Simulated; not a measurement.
# NiP2Si4Al6, r2SCAN: a self-consistent calculation at fixed positions

Program: an electronic-structure code (development build), plane waves with its own PAW datasets. The cell is a known structure type with other elements put in, at an estimated volume. It was generated, and needn't be a real material.

## Input

Lengths are in Å, energies in eV and positions fractional. Keys for the starting density, mixing and convergence are left out.

```yaml
crystal:
  lattice:
    - [4.052521, 0.0, 0.0]
    - [-2.02626, 3.509593, 0.0]
    - [-2.02626, 1.169864, 16.212279]
  atoms:
    - { symbol: Ni, position: [0.0, 0.0, 0.0] }
    - { symbol: P, position: [0.43427, 0.56573, 0.30291] }
    - { symbol: P, position: [0.56573, 0.43427, 0.69709] }
    - { symbol: Si, position: [0.135, 0.865, 0.405] }
    - { symbol: Si, position: [0.865, 0.135, 0.595] }
    - { symbol: Si, position: [0.73423, 0.26577, 0.20259] }
    - { symbol: Si, position: [0.26577, 0.73423, 0.79741] }
    - { symbol: Al, position: [0.68283, 0.31717, 0.04839] }
    - { symbol: Al, position: [0.31717, 0.68283, 0.95161] }
    - { symbol: Al, position: [0.0517, 0.9483, 0.1551] }
    - { symbol: Al, position: [0.9483, 0.0517, 0.8449] }
    - { symbol: Al, position: [0.81459, 0.18541, 0.44367] }
    - { symbol: Al, position: [0.18541, 0.81459, 0.55633] }
kpoints:
  mp_grid: { grid: [5, 5, 2], shift: [0.5, 0.5, 0.5] }
magnetization:
  spin_polarized: false
scf:
  occupations: { method: fermi_dirac }
  lower_state_search: "off"
hamiltonian:
  pseudopotentials: { kind: paw }
  xc: r2scan
basis:
  ecutwfc: 500
```

## Result

- Free energy: -13159.1681 eV per cell, -1012.2437 eV per atom (its zero depends on the PAW datasets)
- Energy extrapolated to zero smearing: -13159.0852 eV per cell
- Valence electrons: 62
- k-points at the start of the run: 15
- Spin: not polarised

Electrons near each atom are the smooth valence density's integral over a sphere (radii in Å: Ni 1.38, P 1.39, Si 1.40, Al 1.40). The spheres may overlap, only waves up to 11 Å⁻¹ are summed, and the values aren't ionic charges.

| Atom | Electrons |
|---|---|
| Ni 1 | 18.03 |
| P 2 | 4.08 |
| P 3 | 4.08 |
| Si 4 | 3.49 |
| Si 5 | 3.49 |
| Si 6 | 3.40 |
| Si 7 | 3.40 |
| Al 8 | 2.25 |
| Al 9 | 2.25 |
| Al 10 | 2.22 |
| Al 11 | 2.22 |
| Al 12 | 2.32 |
| Al 13 | 2.32 |

Long-wave Fourier components of the smooth valence density, as its integral over the cell times exp(-iG·r), in electrons:

| h k l | d, Å | Re | Im |
|---|---|---|---|
| 0 0 1 | 16.212 | 13.9 | 0.00 |
| 0 0 2 | 8.106 | 13.2 | 0.00 |
| 0 0 3 | 5.404 | 16.4 | 0.00 |
| 0 0 4 | 4.053 | 14.7 | 0.00 |
| 1 0 0 | 3.501 | 13.8 | 0.00 |
| 0 1 0 | 3.501 | 13.8 | 0.00 |
| 1 -1 -1 | 3.501 | 13.8 | 0.00 |
| 1 0 -1 | 3.474 | 13.3 | 0.00 |
| 0 1 1 | 3.474 | 13.3 | 0.00 |
| 1 -1 0 | 3.474 | 13.3 | 0.00 |
| 1 0 1 | 3.372 | 14.0 | 0.00 |
| 0 1 -1 | 3.372 | 14.0 | 0.00 |
| 1 -1 -2 | 3.372 | 14.0 | 0.00 |
| 1 0 -2 | 3.301 | 13.7 | 0.00 |

This state isn't known to be the ground state.
